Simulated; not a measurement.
# Se3, PBE: a self-consistent calculation at fixed positions

Program: an electronic-structure code (development build), plane waves with its own PAW datasets. The cell is a known structure type with other elements put in, then strained and with its atoms displaced. It was generated, and needn't be a real material.

## Input

Lengths are in Å, energies in eV and positions fractional. Keys for the starting density, mixing and convergence are left out.

```yaml
crystal:
  lattice:
    - [2.016998, 3.400381, -0.00983]
    - [-1.930166, 3.350249, 0.001669]
    - [-0.018517, -0.007587, 6.382316]
  atoms:
    - { symbol: Se, position: [0.975815, 0.115523, 0.972639] }
    - { symbol: Se, position: [0.292644, 0.362339, 0.291623] }
    - { symbol: Se, position: [0.70469, 0.582595, 0.718736] }
kpoints:
  mp_grid: { grid: [5, 5, 3], shift: [0.5, 0.0, 0.0] }
magnetization:
  spin_polarized: false
scf:
  occupations: { method: fermi_dirac }
  lower_state_search: "off"
hamiltonian:
  pseudopotentials: { kind: paw }
  xc: pbe
basis:
  ecutwfc: 420
```

## Result

- Free energy: -16406.1448 eV per cell, -5468.7149 eV per atom (its zero depends on the PAW datasets)
- Energy extrapolated to zero smearing: -16406.1249 eV per cell
- Valence electrons: 48
- k-points at the start of the run: 38
- Spin: not polarised

Electrons near each atom are the smooth valence density's integral over a sphere (radii in Å: Se 1.40). The spheres may overlap, only waves up to 11 Å⁻¹ are summed, and the values aren't ionic charges.

| Atom | Electrons |
|---|---|
| Se 1 | 14.79 |
| Se 2 | 14.59 |
| Se 3 | 14.86 |

Long-wave Fourier components of the smooth valence density, as its integral over the cell times exp(-iG·r), in electrons:

| h k l | d, Å | Re | Im |
|---|---|---|---|
| 0 0 1 | 6.382 | 7.61 | 2.63 |
| 1 0 0 | 3.445 | 5.12 | 1.72 |
| 1 1 0 | 3.374 | 0.47 | -7.88 |
| 0 1 0 | 3.369 | -8.91 | -10.7 |
| 0 0 2 | 3.191 | -9.66 | 5.10 |
| 1 0 -1 | 3.039 | 32.5 | 0.67 |
| 1 0 1 | 3.024 | -8.79 | 3.92 |
| 1 1 -1 | 2.986 | -8.94 | -10.9 |
| 0 1 1 | 2.984 | -0.42 | -6.99 |
| 1 1 1 | 2.980 | 30.7 | -1.02 |
| 0 1 -1 | 2.975 | 23.3 | -4.76 |
| 1 0 -2 | 2.348 | 5.62 | -1.96 |
| 1 0 2 | 2.334 | 19.9 | 3.55 |
| 0 1 2 | 2.321 | 25.5 | -1.42 |

This state isn't known to be the ground state.
